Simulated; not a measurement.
# FeS, r2SCAN: a self-consistent calculation at fixed positions

Program: an electronic-structure code (development build), plane waves with its own PAW datasets. The cell is a known structure type with other elements put in, at an estimated volume. It was generated, and needn't be a real material.

## Input

Lengths are in Å, energies in eV and positions fractional. Keys for the starting density, mixing and convergence are left out.

```yaml
crystal:
  lattice:
    - [0.0, 2.56315745, 2.56315745]
    - [2.56315745, 0.0, 2.56315745]
    - [2.56315745, 2.56315745, 0.0]
  atoms:
    - { symbol: Fe, position: [0.0, 0.0, 0.0], spin: 4.0 }
    - { symbol: S, position: [0.5, 0.5, 0.5] }
kpoints:
  mp_grid: { grid: [6, 6, 6], shift: [0.0, 0.0, 0.0] }
magnetization:
  spin_polarized: true
scf:
  occupations: { method: fermi_dirac }
hamiltonian:
  pseudopotentials: { kind: paw }
  xc: r2scan
basis:
  ecutwfc: 500
```

## Result

- Free energy: -5392.3085 eV per cell, -2696.1542 eV per atom (its zero depends on the PAW datasets)
- Energy extrapolated to zero smearing: -5392.2880 eV per cell
- Valence electrons: 22
- k-points at the start of the run: 112 (the crystal's symmetry wasn't imposed)
- Spin: collinear
- Total spin moment of the cell: about 4.0 μB

Electrons near each atom are the smooth valence density's integral over a sphere (radii in Å: Fe 1.40, S 1.32). The spheres may overlap, only waves up to 11 Å⁻¹ are summed, and the values aren't ionic charges. The spin moments are the program's own, from other spheres that don't overlap.

| Atom | Electrons | Spin moment, μB |
|---|---|---|
| Fe 1 | 15.03 | 3.58 |
| S 2 | 5.48 | 0.24 |

Long-wave Fourier components of the smooth valence density, as the integral over the cell of the density times exp(-iG·r), in electrons:

| h k l | d, Å | Re | Im |
|---|---|---|---|
| 0 0 1 | 2.960 | 8.63 | 0.00 |
| 0 1 0 | 2.960 | 8.56 | 0.00 |
| 1 0 0 | 2.960 | 8.63 | 0.00 |
| 1 1 1 | 2.960 | 8.63 | 0.00 |
| 0 1 1 | 2.563 | 12.2 | 0.00 |
| 1 0 1 | 2.563 | 12.2 | 0.00 |
| 1 1 0 | 2.563 | 12.2 | 0.00 |
| 0 1 -1 | 1.812 | 8.00 | 0.00 |
| 1 0 -1 | 1.812 | 8.17 | 0.00 |
| 1 1 2 | 1.812 | 8.17 | 0.00 |
| 1 2 1 | 1.812 | 8.00 | 0.00 |
| 1 -1 0 | 1.812 | 8.00 | 0.00 |
| 2 1 1 | 1.812 | 8.17 | 0.00 |
| 0 1 2 | 1.546 | 6.41 | 0.00 |

This state isn't known to be the ground state.
